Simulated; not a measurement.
# Pb2Pt4O8, r2SCAN: a self-consistent calculation at fixed positions

Program: an electronic-structure code (development build), plane waves with its own PAW datasets. The cell is disordered. It was generated, and needn't be a real material.

## Input

Lengths are in Å, energies in eV and positions fractional. Keys for the starting density, mixing and convergence are left out.

```yaml
crystal:
  lattice:
    - [5.402064, -0.127701, -0.681213]
    - [-1.092672, 5.626478, -0.945948]
    - [-0.845366, -0.030225, 6.382304]
  atoms:
    - { symbol: Pb, position: [0.268041, 0.994888, 0.688497] }
    - { symbol: Pb, position: [0.604743, 0.345737, 0.195672] }
    - { symbol: Pt, position: [0.712523, 0.764557, 0.545287] }
    - { symbol: Pt, position: [0.295038, 0.589407, 0.903535] }
    - { symbol: Pt, position: [0.729102, 0.394835, 0.788801] }
    - { symbol: Pt, position: [0.094981, 0.20121, 0.258927] }
    - { symbol: O, position: [0.717638, 0.019454, 0.891605] }
    - { symbol: O, position: [0.551433, 0.100995, 0.463677] }
    - { symbol: O, position: [0.918682, 0.188473, 0.555868] }
    - { symbol: O, position: [0.691775, 0.959495, 0.24665] }
    - { symbol: O, position: [0.308118, 0.598961, 0.274886] }
    - { symbol: O, position: [0.073729, 0.791702, 0.307669] }
    - { symbol: O, position: [0.330349, 0.917539, 0.180024] }
    - { symbol: O, position: [0.763614, 0.708052, 0.075556] }
kpoints:
  mp_grid: { grid: [4, 3, 3], shift: [0.0, 0.5, 0.0] }
magnetization:
  spin_polarized: false
scf:
  occupations: { method: methfessel_paxton, width: 0.1626 }
  lower_state_search: "off"
hamiltonian:
  pseudopotentials: { kind: paw }
  xc: r2scan
basis:
  ecutwfc: 500
```

## Result

- Free energy: -78502.9635 eV per cell, -5607.3545 eV per atom (its zero depends on the PAW datasets)
- Energy extrapolated to zero smearing: -78502.9644 eV per cell
- Valence electrons: 148
- k-points at the start of the run: 19
- Spin: not polarised

Electrons near each atom are the smooth valence density's integral over a sphere (radii in Å: Pb 1.40, Pt 1.40, O 0.95). The spheres may overlap, only waves up to 11 Å⁻¹ are summed, and the values aren't ionic charges.

| Atom | Electrons |
|---|---|
| Pb 1 | 11.93 |
| Pb 2 | 12.00 |
| Pt 3 | 16.67 |
| Pt 4 | 16.67 |
| Pt 5 | 16.70 |
| Pt 6 | 16.67 |
| O 7 | 5.42 |
| O 8 | 5.48 |
| O 9 | 5.45 |
| O 10 | 5.42 |
| O 11 | 5.41 |
| O 12 | 5.37 |
| O 13 | 5.39 |
| O 14 | 5.38 |

Long-wave Fourier components of the smooth valence density, as the integral over the cell of the density times exp(-iG·r), in electrons:

| h k l | d, Å | Re | Im |
|---|---|---|---|
| 0 0 1 | 6.102 | -1.41 | -6.71 |
| 0 1 0 | 5.590 | 3.17 | -0.65 |
| 1 0 0 | 5.120 | -9.67 | 10.4 |
| 1 0 -1 | 4.637 | 4.22 | -3.60 |
| 0 1 -1 | 4.604 | -14.0 | 8.00 |
| 1 -1 0 | 4.314 | 1.66 | 3.77 |
| 0 1 1 | 3.765 | -24.0 | -9.42 |
| 1 -1 -1 | 3.681 | -16.8 | 13.8 |
| 1 1 -1 | 3.466 | 10.6 | 4.38 |
| 1 0 1 | 3.461 | -14.4 | -14.5 |
| 1 1 0 | 3.399 | 9.78 | -9.47 |
| 1 -1 1 | 3.382 | -2.27 | -8.20 |
| 0 0 2 | 3.051 | -22.4 | 1.32 |
| 1 0 -2 | 3.035 | -13.7 | 12.1 |

This state isn't known to be the ground state.
